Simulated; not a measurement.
# SnH6K2O6, PBEsol: a self-consistent calculation at fixed positions

Program: an electronic-structure code (development build), plane waves with its own PAW datasets. The cell is a slab in vacuum. It was generated, and needn't be a real material.

## Input

Lengths are in Å, energies in eV and positions fractional. Keys for the starting density, mixing and convergence are left out.

```yaml
crystal:
  lattice:
    - [5.700395, 0.0, 0.0]
    - [1.948682, -5.356987, 0.0]
    - [0.0, 0.0, 20.72748509]
  atoms:
    - { symbol: Sn, position: [0.132127, 0.128055, 0.49904911] }
    - { symbol: H, position: [0.431733, 0.315987, 0.44840309] }
    - { symbol: H, position: [0.455786, 0.015998, 0.58991648] }
    - { symbol: H, position: [0.990869, 0.546735, 0.55853658] }
    - { symbol: H, position: [0.814584, 0.944349, 0.5491404] }
    - { symbol: H, position: [0.796819, 0.240967, 0.41008352] }
    - { symbol: H, position: [0.268116, 0.708865, 0.4399438] }
    - { symbol: K, position: [0.48457, 0.486355, 0.57114001] }
    - { symbol: K, position: [0.767674, 0.773649, 0.42769077] }
    - { symbol: O, position: [0.257318, 0.369924, 0.44967146] }
    - { symbol: O, position: [0.470152, 0.974442, 0.54414641] }
    - { symbol: O, position: [0.002321, 0.378163, 0.57437221] }
    - { symbol: O, position: [0.998516, 0.88114, 0.54892699] }
    - { symbol: O, position: [0.78878, 0.287282, 0.45401462] }
    - { symbol: O, position: [0.25625, 0.873593, 0.42579655] }
kpoints:
  mp_grid: { grid: [4, 4, 1], shift: [0.5, 0.5, 0.0] }
magnetization:
  spin_polarized: false
scf:
  occupations: { method: fermi_dirac }
  lower_state_search: "off"
hamiltonian:
  pseudopotentials: { kind: paw }
  xc: pbesol
efield:
  axis: 3
  dipole_correction: true
basis:
  ecutwfc: 420
```

## Result

- Free energy: -12445.0199 eV per cell, -829.6680 eV per atom (its zero depends on the PAW datasets)
- Energy extrapolated to zero smearing: -12445.0199 eV per cell
- Valence electrons: 74
- k-points at the start of the run: 8
- Spin: not polarised

Electrons near each atom are the smooth valence density's integral over a sphere (radii in Å: Sn 1.40, H 0.66, K 1.40, O 0.95). The spheres may overlap, only waves up to 11 Å⁻¹ are summed, and the values aren't ionic charges.

| Atom | Electrons |
|---|---|
| Sn 1 | 12.79 |
| H 2 | 1.15 |
| H 3 | 1.04 |
| H 4 | 0.99 |
| H 5 | 1.01 |
| H 6 | 1.12 |
| H 7 | 1.07 |
| K 8 | 7.82 |
| K 9 | 7.83 |
| O 10 | 5.88 |
| O 11 | 5.84 |
| O 12 | 5.80 |
| O 13 | 5.81 |
| O 14 | 5.86 |
| O 15 | 5.84 |

Long-wave Fourier components of the smooth valence density, as its integral over the cell times exp(-iG·r), in electrons:

| h k l | d, Å | Re | Im |
|---|---|---|---|
| 0 0 1 | 20.727 | -68.6 | -0.27 |
| 0 0 2 | 10.364 | 54.0 | 0.46 |
| 0 0 3 | 6.909 | -33.7 | -0.51 |
| 0 1 0 | 5.357 | 6.37 | -6.65 |
| 1 0 0 | 5.357 | 7.89 | -8.78 |
| 0 1 1 | 5.187 | -4.50 | 4.60 |
| 0 1 -1 | 5.187 | -8.86 | 9.30 |
| 1 0 1 | 5.187 | -7.10 | 7.99 |
| 1 0 -1 | 5.187 | -8.40 | 9.26 |
| 0 0 4 | 5.182 | 12.5 | 0.42 |
| 0 1 2 | 4.759 | 4.22 | -4.15 |
| 0 1 -2 | 4.759 | 10.7 | -11.3 |
| 1 0 2 | 4.759 | 6.22 | -7.07 |
| 1 0 -2 | 4.759 | 8.45 | -9.32 |

This state isn't known to be the ground state.
